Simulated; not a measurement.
# TeGa, a composed functional: a self-consistent calculation at fixed positions

Program: an electronic-structure code (development build), plane waves with its own PAW datasets. The cell is a known structure type with other elements put in, at an estimated volume. It was generated, and needn't be a real material.

## Input

Lengths are in Å, energies in eV and positions fractional. Keys for the starting density, mixing and convergence are left out.

```yaml
crystal:
  lattice:
    - [0.0, 3.056889, 3.056889]
    - [3.056889, 0.0, 3.056889]
    - [3.056889, 3.056889, 0.0]
  atoms:
    - { symbol: Te, position: [0.5, 0.5, 0.5] }
    - { symbol: Ga, position: [0.0, 0.0, 0.0] }
kpoints:
  mp_grid: { grid: [5, 5, 5], shift: [0.0, 0.0, 0.0] }
magnetization:
  spin_polarized: false
scf:
  occupations: { method: fermi_dirac, width: 0.0806 }
  lower_state_search: "off"
hamiltonian:
  pseudopotentials: { kind: paw }
  xc: { exchange: rpw86, correlation: pbe }
basis:
  ecutwfc: 420
```

## Result

- Free energy: -10845.3180 eV per cell, -5422.6590 eV per atom (its zero depends on the PAW datasets)
- Energy extrapolated to zero smearing: -10845.2993 eV per cell
- Valence electrons: 29
- k-points at the start of the run: 10
- Spin: not polarised

Electrons near each atom are the smooth valence density's integral over a sphere (radii in Å: Te 1.40, Ga 1.40). The spheres may overlap, only waves up to 11 Å⁻¹ are summed, and the values aren't ionic charges.

| Atom | Electrons |
|---|---|
| Te 1 | 14.04 |
| Ga 2 | 11.64 |

Long-wave Fourier components of the smooth valence density, as the integral over the cell of the density times exp(-iG·r), in electrons:

| h k l | d, Å | Re | Im |
|---|---|---|---|
| 0 0 1 | 3.530 | -0.87 | 0.00 |
| 0 1 0 | 3.530 | -0.87 | 0.00 |
| 1 0 0 | 3.530 | -0.87 | 0.00 |
| 1 1 1 | 3.530 | -0.87 | 0.00 |
| 0 1 1 | 3.057 | 18.7 | 0.00 |
| 1 0 1 | 3.057 | 18.7 | 0.00 |
| 1 1 0 | 3.057 | 18.7 | 0.00 |
| 0 1 -1 | 2.162 | 14.0 | 0.00 |
| 1 0 -1 | 2.162 | 14.0 | 0.00 |
| 1 1 2 | 2.162 | 14.0 | 0.00 |
| 1 2 1 | 2.162 | 14.0 | 0.00 |
| 1 -1 0 | 2.162 | 14.0 | 0.00 |
| 2 1 1 | 2.162 | 14.0 | 0.00 |
| 0 1 2 | 1.843 | 1.18 | 0.00 |

This state isn't known to be the ground state.
